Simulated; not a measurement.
# Cs2FeBr6Cr, r2SCAN with spin-orbit coupling: a self-consistent calculation at fixed positions

Program: an electronic-structure code (development build), plane waves with its own PAW datasets. The cell is a known structure type with other elements put in, at an estimated volume. It was generated, and needn't be a real material.

## Input

Lengths are in Å, energies in eV and positions fractional. Keys for the starting density, mixing and convergence are left out.

```yaml
crystal:
  lattice:
    - [0.0, 5.315617, 5.315617]
    - [5.315617, 0.0, 5.315617]
    - [5.315617, 5.315617, 0.0]
  atoms:
    - { symbol: Cs, position: [0.75, 0.75, 0.75] }
    - { symbol: Cs, position: [0.25, 0.25, 0.25] }
    - { symbol: Fe, position: [0.0, 0.0, 0.0] }
    - { symbol: Br, position: [0.7696, 0.7696, 0.2304] }
    - { symbol: Br, position: [0.2304, 0.2304, 0.7696] }
    - { symbol: Br, position: [0.2304, 0.7696, 0.7696] }
    - { symbol: Br, position: [0.7696, 0.2304, 0.2304] }
    - { symbol: Br, position: [0.7696, 0.2304, 0.7696] }
    - { symbol: Br, position: [0.2304, 0.7696, 0.2304] }
    - { symbol: Cr, position: [0.5, 0.5, 0.5] }
kpoints:
  mp_grid: { grid: [3, 3, 3], shift: [0.0, 0.0, 0.0] }
magnetization:
  noncollinear: true
  spin_orbit: true
scf:
  occupations: { method: fermi_dirac }
hamiltonian:
  pseudopotentials: { kind: paw_fr }
  xc: r2scan
basis:
  ecutwfc: 500
```

## Result

- Free energy: -35956.4404 eV per cell, -3595.6440 eV per atom (its zero depends on the PAW datasets)
- Energy extrapolated to zero smearing: -35956.2477 eV per cell
- Valence electrons: 90
- k-points at the start of the run: 4
- Spin: spinor wavefunctions, with every site's spin moment under 0.01 μB

Electrons near each atom are the smooth valence density's integral over a sphere (radii in Å: Cs 1.40, Fe 1.40, Br 1.40, Cr 1.40). The spheres may overlap, only waves up to 11 Å⁻¹ are summed, and the values aren't ionic charges.

| Atom | Electrons |
|---|---|
| Cs 1 | 6.69 |
| Cs 2 | 6.69 |
| Fe 3 | 15.61 |
| Br 4 | 6.14 |
| Br 5 | 6.14 |
| Br 6 | 6.14 |
| Br 7 | 6.14 |
| Br 8 | 6.14 |
| Br 9 | 6.14 |
| Cr 10 | 12.57 |

Long-wave Fourier components of the smooth valence density, as its integral over the cell times exp(-iG·r), in electrons:

| h k l | d, Å | Re | Im |
|---|---|---|---|
| 0 0 1 | 6.138 | 6.38 | 0.00 |
| 0 1 0 | 6.138 | 6.38 | 0.00 |
| 1 0 0 | 6.138 | 6.38 | 0.00 |
| 1 1 1 | 6.138 | 6.38 | 0.00 |
| 0 1 1 | 5.316 | 24.7 | 0.00 |
| 1 0 1 | 5.316 | 24.7 | 0.00 |
| 1 1 0 | 5.316 | 24.7 | 0.00 |
| 1 2 1 | 3.759 | 24.1 | 0.00 |
| 2 1 1 | 3.759 | 24.1 | 0.00 |
| 0 1 -1 | 3.759 | 24.1 | 0.00 |
| 1 0 -1 | 3.759 | 24.1 | 0.00 |
| 1 1 2 | 3.759 | 24.1 | 0.00 |
| 1 -1 0 | 3.759 | 24.1 | 0.00 |
| 0 1 2 | 3.205 | 1.37 | 0.00 |

A later search on this cell and these settings reached a state 503 meV per atom lower, so the state above isn't the ground state.
